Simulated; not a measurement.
# Sr15S16, PBE: a self-consistent calculation at fixed positions

Program: an electronic-structure code (development build), plane waves with its own PAW datasets. The cell is a crystal's, with a point defect. It was generated, and needn't be a real material.

## Input

Lengths are in Å, energies in eV and positions fractional. Keys for the starting density, mixing and convergence are left out.

```yaml
crystal:
  lattice:
    - [-6.02460724, 6.02460724, 6.02460724]
    - [6.02460724, -6.02460724, 6.02460724]
    - [6.02460724, 6.02460724, -6.02460724]
  atoms:
    - { symbol: Sr, position: [0.0, 0.25, 0.75] }
    - { symbol: Sr, position: [0.0, 0.5, 0.5] }
    - { symbol: Sr, position: [0.0, 0.75, 0.25] }
    - { symbol: Sr, position: [0.25, 0.0, 0.75] }
    - { symbol: Sr, position: [0.25, 0.25, 0.5] }
    - { symbol: Sr, position: [0.25, 0.5, 0.25] }
    - { symbol: Sr, position: [0.25, 0.75, 0.0] }
    - { symbol: Sr, position: [0.5, 0.0, 0.5] }
    - { symbol: Sr, position: [0.5, 0.25, 0.25] }
    - { symbol: Sr, position: [0.5, 0.5, 0.0] }
    - { symbol: Sr, position: [0.5, 0.75, 0.75] }
    - { symbol: Sr, position: [0.75, 0.0, 0.25] }
    - { symbol: Sr, position: [0.75, 0.25, 0.0] }
    - { symbol: Sr, position: [0.75, 0.5, 0.75] }
    - { symbol: Sr, position: [0.75, 0.75, 0.5] }
    - { symbol: S, position: [0.5, 0.5, 0.5] }
    - { symbol: S, position: [0.5, 0.75, 0.25] }
    - { symbol: S, position: [0.5, 0.0, 0.0] }
    - { symbol: S, position: [0.5, 0.25, 0.75] }
    - { symbol: S, position: [0.75, 0.5, 0.25] }
    - { symbol: S, position: [0.75, 0.75, 0.0], spin: 0.3333 }
    - { symbol: S, position: [0.75, 0.0, 0.75], spin: 0.3333 }
    - { symbol: S, position: [0.75, 0.25, 0.5] }
    - { symbol: S, position: [0.0, 0.5, 0.0] }
    - { symbol: S, position: [0.0, 0.75, 0.75], spin: 0.3333 }
    - { symbol: S, position: [0.0, 0.0, 0.5] }
    - { symbol: S, position: [0.0, 0.25, 0.25], spin: 0.3333 }
    - { symbol: S, position: [0.25, 0.5, 0.75] }
    - { symbol: S, position: [0.25, 0.75, 0.5] }
    - { symbol: S, position: [0.25, 0.0, 0.25], spin: 0.3333 }
    - { symbol: S, position: [0.25, 0.25, 0.0], spin: 0.3333 }
kpoints:
  mp_grid: { grid: [2, 2, 2], shift: [0.5, 0.5, 0.5] }
magnetization:
  spin_polarized: true
scf:
  occupations: { method: fermi_dirac, width: 0.0376 }
hamiltonian:
  pseudopotentials: { kind: paw }
  xc: pbe
basis:
  ecutwfc: 420
```

## Result

- Free energy: -67658.1278 eV per cell, -2182.5203 eV per atom (its zero depends on the PAW datasets)
- Energy extrapolated to zero smearing: -67658.0950 eV per cell
- Valence electrons: 246
- k-points at the start of the run: 2
- Spin: collinear

Electrons near each atom are the smooth valence density's integral over a sphere (radii in Å: Sr 1.40, S 1.32). The spheres may overlap, only waves up to 11 Å⁻¹ are summed, and the values aren't ionic charges. The spin moments are the program's own, from other spheres that don't overlap.

| Atom | Electrons | Spin moment, μB |
|---|---|---|
| Sr 1 | 8.04 | 0.00 |
| Sr 2 | 8.05 | 0.01 |
| Sr 3 | 8.04 | 0.00 |
| Sr 4 | 8.04 | 0.00 |
| Sr 5 | 8.04 | 0.00 |
| Sr 6 | 8.04 | 0.00 |
| Sr 7 | 8.04 | 0.00 |
| Sr 8 | 8.05 | 0.01 |
| Sr 9 | 8.04 | 0.00 |
| Sr 10 | 8.05 | 0.01 |
| Sr 11 | 8.04 | 0.00 |
| Sr 12 | 8.04 | 0.00 |
| Sr 13 | 8.04 | 0.00 |
| Sr 14 | 8.04 | 0.00 |
| Sr 15 | 8.04 | 0.00 |
| S 16 | 5.36 | 0.02 |
| S 17 | 5.36 | 0.04 |
| S 18 | 5.36 | 0.02 |
| S 19 | 5.36 | 0.04 |
| S 20 | 5.36 | 0.04 |
| S 21 | 5.27 | 0.21 |
| S 22 | 5.27 | 0.21 |
| S 23 | 5.36 | 0.04 |
| S 24 | 5.36 | 0.02 |
| S 25 | 5.27 | 0.21 |
| S 26 | 5.36 | 0.02 |
| S 27 | 5.27 | 0.21 |
| S 28 | 5.36 | 0.04 |
| S 29 | 5.36 | 0.04 |
| S 30 | 5.27 | 0.21 |
| S 31 | 5.27 | 0.21 |

Long-wave Fourier components of the smooth valence density, as its integral over the cell times exp(-iG·r), in electrons:

| h k l | d, Å | Re | Im |
|---|---|---|---|
| 0 0 1 | 8.520 | -8.70 | 0.00 |
| 0 1 0 | 8.520 | -8.70 | 0.00 |
| 0 1 -1 | 8.520 | -8.70 | 0.00 |
| 1 0 0 | 8.520 | -8.70 | 0.00 |
| 1 0 -1 | 8.520 | -8.70 | 0.00 |
| 1 -1 0 | 8.520 | -8.70 | 0.00 |
| 1 1 -1 | 6.025 | -7.76 | 0.00 |
| 1 -1 1 | 6.025 | -7.76 | 0.00 |
| 1 -1 -1 | 6.025 | -7.76 | 0.00 |
| 0 1 1 | 4.919 | -6.99 | 0.00 |
| 0 1 -2 | 4.919 | -6.99 | 0.00 |
| 0 2 -1 | 4.919 | -6.99 | 0.00 |
| 1 0 1 | 4.919 | -6.99 | 0.00 |
| 1 0 -2 | 4.919 | -6.99 | 0.00 |

This state isn't known to be the ground state.
